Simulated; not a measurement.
# Li2PbSiS4, r2SCAN: a self-consistent calculation at fixed positions

Program: an electronic-structure code (development build), plane waves with its own PAW datasets. The cell matches entry 2022291 of the Crystallography Open Database, at 1.041 times its volume per atom.

## Input

Lengths are in Å, energies in eV and positions fractional. Keys for the starting density, mixing and convergence are left out.

```yaml
crystal:
  lattice:
    - [-3.274035, 3.274035, 3.918273]
    - [3.274035, -3.274035, 3.918273]
    - [3.274035, 3.274035, -3.918273]
  atoms:
    - { symbol: Li, position: [0.75, 0.25, 0.5] }
    - { symbol: Li, position: [0.25, 0.75, 0.5] }
    - { symbol: Pb, position: [0.5, 0.5, 0.0] }
    - { symbol: Si, position: [0.0, 0.0, 0.0] }
    - { symbol: S, position: [0.34781, 0.34781, 0.38182] }
    - { symbol: S, position: [0.65219, 0.03401, 0.0] }
    - { symbol: S, position: [0.96599, 0.96599, 0.61818] }
    - { symbol: S, position: [0.03401, 0.65219, 0.0] }
kpoints:
  mp_grid: { grid: [4, 4, 4], shift: [0.5, 0.5, 0.5] }
magnetization:
  spin_polarized: false
scf:
  occupations: { method: fermi_dirac }
  lower_state_search: "off"
hamiltonian:
  pseudopotentials: { kind: paw }
  xc: r2scan
basis:
  ecutwfc: 500
```

## Result

- Free energy: -16602.1653 eV per cell, -2075.2707 eV per atom (its zero depends on the PAW datasets)
- Energy extrapolated to zero smearing: -16602.1653 eV per cell
- Valence electrons: 48
- k-points at the start of the run: 11
- Spin: not polarised

Electrons near each atom are the smooth valence density's integral over a sphere (radii in Å: Li 1.40, Pb 1.40, Si 1.40, S 1.32). The spheres may overlap, only waves up to 11 Å⁻¹ are summed, and the values aren't ionic charges.

| Atom | Electrons |
|---|---|
| Li 1 | 2.75 |
| Li 2 | 2.75 |
| Pb 3 | 11.74 |
| Si 4 | 3.95 |
| S 5 | 5.43 |
| S 6 | 5.43 |
| S 7 | 5.43 |
| S 8 | 5.43 |

Long-wave Fourier components of the smooth valence density, as its integral over the cell times exp(-iG·r), in electrons:

| h k l | d, Å | Re | Im |
|---|---|---|---|
| 0 1 0 | 5.025 | -4.64 | 0.00 |
| 1 0 -1 | 5.025 | -4.64 | 0.00 |
| 0 1 -1 | 5.025 | -4.64 | 0.00 |
| 1 0 0 | 5.025 | -4.64 | 0.00 |
| 1 -1 0 | 4.630 | 10.2 | 0.00 |
| 0 0 1 | 4.630 | 10.2 | 0.00 |
| 1 1 -1 | 3.918 | 0.84 | 0.00 |
| 1 -1 -1 | 3.274 | 4.08 | 0.00 |
| 1 -1 1 | 3.274 | 4.08 | 0.00 |
| 0 2 -1 | 2.991 | 11.5 | -8.52 |
| 1 1 0 | 2.991 | 11.5 | 8.52 |
| 1 1 -2 | 2.991 | 11.5 | 8.52 |
| 2 0 -1 | 2.991 | 11.5 | -8.52 |
| 0 1 1 | 2.743 | -7.42 | 4.82 |

This state isn't known to be the ground state.
